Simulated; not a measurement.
# Si4Tm2, r2SCAN +U: a self-consistent calculation at fixed positions

Program: an electronic-structure code (development build), plane waves with its own PAW datasets. The cell matches entry 1541214 of the Crystallography Open Database, at 1.008 times its volume per atom.

## Input

Lengths are in Å, energies in eV and positions fractional. Keys for the starting density, mixing and convergence are left out.

```yaml
crystal:
  lattice:
    - [1.88476228, 3.26450853, 0.0]
    - [-1.88476228, 3.26450853, 4.08030983]
    - [3.76952456, 0.0, 4.08030983]
  atoms:
    - { symbol: Si, position: [0.25, 0.4167, 0.0833], spin: 0.0 }
    - { symbol: Si, position: [0.75, 0.9167, 0.5833], spin: 0.0 }
    - { symbol: Si, position: [0.24995, 0.08335, 0.41665], spin: 0.0 }
    - { symbol: Si, position: [0.74995, 0.58335, 0.91665], spin: 0.0 }
    - { symbol: Tm, position: [0.0, 0.0, 0.0], spin: 2.0 }
    - { symbol: Tm, position: [0.5, 0.5, 0.5], spin: -2.0 }
kpoints:
  mp_grid: { grid: [5, 4, 4], shift: [0.0, 0.5, 0.5] }
magnetization:
  spin_polarized: true
scf:
  occupations: { method: fermi_dirac }
hamiltonian:
  pseudopotentials: { kind: paw }
  xc: r2scan
  hubbard:
    projectors: all-electron-ortho-atomic
    sites: [{ species: Tm, l: f, u_eff: 7.22 }]
basis:
  ecutwfc: 500
```

## Result

- Free energy: -28402.9361 eV per cell, -4733.8227 eV per atom (its zero depends on the PAW datasets)
- Energy extrapolated to zero smearing: -28402.8989 eV per cell
- Valence electrons: 62
- k-points at the start of the run: 40
- Spin: collinear
- Total spin moment of the cell: about 0.0 μB

Electrons near each atom are the smooth valence density's integral over a sphere (radii in Å: Si 1.40, Tm 1.40). The spheres may overlap, only waves up to 11 Å⁻¹ are summed, and the values aren't ionic charges. The spin moments are the program's own, from other spheres that don't overlap.

| Atom | Electrons | Spin moment, μB |
|---|---|---|
| Si 1 | 4.12 | 0.00 |
| Si 2 | 4.12 | 0.00 |
| Si 3 | 4.12 | 0.00 |
| Si 4 | 4.12 | 0.00 |
| Tm 5 | 20.86 | 2.03 |
| Tm 6 | 20.86 | -2.03 |

Long-wave Fourier components of the smooth valence density, as its integral over the cell times exp(-iG·r), in electrons:

| h k l | d, Å | Re | Im |
|---|---|---|---|
| 0 1 1 | 4.080 | 28.0 | 0.00 |
| 1 1 0 | 3.264 | 29.9 | 0.00 |
| 0 1 -1 | 3.264 | 29.9 | 0.00 |
| 1 0 1 | 3.264 | 29.9 | 0.00 |
| 1 0 -1 | 2.549 | 29.1 | 0.00 |
| 1 2 1 | 2.549 | 29.1 | 0.00 |
| 0 0 2 | 2.549 | 29.1 | 0.00 |
| 0 2 0 | 2.549 | 29.1 | 0.00 |
| 1 1 2 | 2.549 | 29.1 | 0.00 |
| 1 -1 0 | 2.549 | 29.1 | 0.00 |
| 0 2 2 | 2.040 | 23.5 | 0.00 |
| 1 2 -1 | 1.885 | 21.1 | 0.00 |
| 2 1 1 | 1.885 | 21.1 | 0.00 |
| 1 -1 2 | 1.885 | 21.1 | 0.00 |

This state isn't known to be the ground state. An open f shell has many self-consistent states, and a run often ends in a higher one.
